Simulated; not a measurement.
# CuO6TeBa2, PBE: a self-consistent calculation at fixed positions

Program: an electronic-structure code (development build), plane waves with its own PAW datasets. The cell is disordered. It was generated, and needn't be a real material.

## Input

Lengths are in Å, energies in eV and positions fractional. Keys for the starting density, mixing and convergence are left out.

```yaml
crystal:
  lattice:
    - [5.24167, -0.59375, 0.617448]
    - [0.730208, 4.925376, 0.02458]
    - [-0.347034, 0.350522, 5.158613]
  atoms:
    - { symbol: Cu, position: [0.657362, 0.776943, 0.899231] }
    - { symbol: O, position: [0.103994, 0.421048, 0.029484] }
    - { symbol: O, position: [0.829942, 0.133813, 0.748014] }
    - { symbol: O, position: [0.920716, 0.508277, 0.785311] }
    - { symbol: O, position: [0.106088, 0.264355, 0.69925] }
    - { symbol: Te, position: [0.636616, 0.108419, 0.208744] }
    - { symbol: O, position: [0.652797, 0.366851, 0.886105] }
    - { symbol: O, position: [0.581972, 0.055621, 0.600638] }
    - { symbol: Ba, position: [0.143285, 0.919569, 0.057235] }
    - { symbol: Ba, position: [0.437628, 0.545897, 0.489011] }
kpoints:
  mp_grid: { grid: [4, 4, 4], shift: [0.5, 0.5, 0.5] }
magnetization:
  spin_polarized: false
scf:
  occupations: { method: fermi_dirac }
  lower_state_search: "off"
hamiltonian:
  pseudopotentials: { kind: paw }
  xc: pbe
basis:
  ecutwfc: 420
```

## Result

- Free energy: -28887.0797 eV per cell, -2888.7080 eV per atom (its zero depends on the PAW datasets)
- Energy extrapolated to zero smearing: -28886.9834 eV per cell
- Valence electrons: 91
- k-points at the start of the run: 32
- Spin: not polarised

Electrons near each atom are the smooth valence density's integral over a sphere (radii in Å: Cu 1.40, O 0.95, Te 1.40, Ba 1.40). The spheres may overlap, only waves up to 11 Å⁻¹ are summed, and the values aren't ionic charges.

| Atom | Electrons |
|---|---|
| Cu 1 | 19.20 |
| O 2 | 5.55 |
| O 3 | 5.68 |
| O 4 | 5.62 |
| O 5 | 5.61 |
| Te 6 | 14.67 |
| O 7 | 5.71 |
| O 8 | 5.72 |
| Ba 9 | 7.67 |
| Ba 10 | 7.60 |

Long-wave Fourier components of the smooth valence density, as its integral over the cell times exp(-iG·r), in electrons:

| h k l | d, Å | Re | Im |
|---|---|---|---|
| 1 0 0 | 5.304 | -12.1 | 24.0 |
| 0 0 1 | 5.168 | 21.3 | 16.0 |
| 0 1 0 | 4.967 | 6.85 | -3.75 |
| 1 0 1 | 3.778 | -5.91 | 16.6 |
| 0 1 1 | 3.695 | -2.77 | 1.45 |
| 1 1 0 | 3.685 | -11.9 | 2.70 |
| 1 0 -1 | 3.630 | 12.3 | 4.54 |
| 1 -1 0 | 3.569 | -5.45 | 17.5 |
| 0 1 -1 | 3.477 | 5.09 | 17.4 |
| 1 1 1 | 3.109 | 4.57 | -15.5 |
| 1 -1 -1 | 2.960 | 11.0 | -7.76 |
| 1 -1 1 | 2.914 | -3.53 | 11.1 |
| 1 1 -1 | 2.902 | -23.7 | 3.70 |
| 2 0 0 | 2.652 | -2.43 | -29.7 |

This state isn't known to be the ground state.
